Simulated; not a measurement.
# CH3F, B3LYP: a self-consistent calculation at fixed positions

Program: an electronic-structure code (development build), plane waves with its own PAW datasets. The system is an isolated atom, molecule or cluster in a periodic box.

## Input

Lengths are in Å, energies in eV and positions fractional. Keys for the starting density, mixing and convergence are left out.

```yaml
crystal:
  lattice:
    - [10.949437, 0.0, 0.0]
    - [0.0, 11.195372, 0.0]
    - [0.0, 0.0, 10.725848]
  atoms:
    - { symbol: C, position: [0.490044754, 0.484933176, 0.529930947] }
    - { symbol: H, position: [0.441797469, 0.413088836, 0.562677638] }
    - { symbol: F, position: [0.422367191, 0.586911164, 0.560492014] }
    - { symbol: H, position: [0.577632809, 0.494614091, 0.568828206] }
    - { symbol: H, position: [0.491436648, 0.483773593, 0.431171794] }
kpoints:
  mp_grid: { grid: [1, 1, 1], shift: [0, 0, 0] }
magnetization:
  spin_polarized: false
scf:
  occupations: { method: fermi_dirac }
hamiltonian:
  pseudopotentials: { kind: paw }
  xc: b3lyp
basis:
  ecutwfc: 420
```

## Result

- Free energy: -1111.1626 eV per cell, -222.2325 eV per atom (its zero depends on the PAW datasets)
- Valence electrons: 14
- k-points at the start of the run: 1
- Spin: not polarised

Electrons near each atom are the smooth valence density's integral over a sphere (radii in Å: C 1.06, H 0.66, F 0.96). The spheres may overlap, only waves up to 11 Å⁻¹ are summed, and the values aren't ionic charges.

| Atom | Electrons |
|---|---|
| C 1 | 4.91 |
| H 2 | 0.98 |
| F 3 | 6.82 |
| H 4 | 0.94 |
| H 5 | 0.93 |

Long-wave Fourier components of the smooth valence density, as its integral over the cell times exp(-iG·r), in electrons:

| h k l | d, Å | Re | Im |
|---|---|---|---|
| 0 1 0 | 11.195 | -12.4 | 2.73 |
| 1 0 0 | 10.949 | -12.6 | -3.50 |
| 0 0 1 | 10.726 | -12.8 | 3.67 |
| 1 1 0 | 7.828 | 12.7 | 0.62 |
| 1 -1 0 | 7.828 | 9.66 | 5.18 |
| 0 1 1 | 7.745 | 10.2 | -5.62 |
| 0 1 -1 | 7.745 | 12.4 | 0.69 |
| 1 0 1 | 7.662 | 12.7 | -0.03 |
| 1 0 -1 | 7.662 | 10.3 | 6.40 |
| 1 1 1 | 6.323 | -11.6 | 2.74 |
| 1 1 -1 | 6.323 | -11.6 | -3.90 |
| 1 -1 1 | 6.323 | -10.8 | -2.50 |
| 1 -1 -1 | 6.323 | -6.91 | -6.90 |
| 0 2 0 | 5.598 | 8.37 | -4.26 |

This state isn't known to be the ground state.
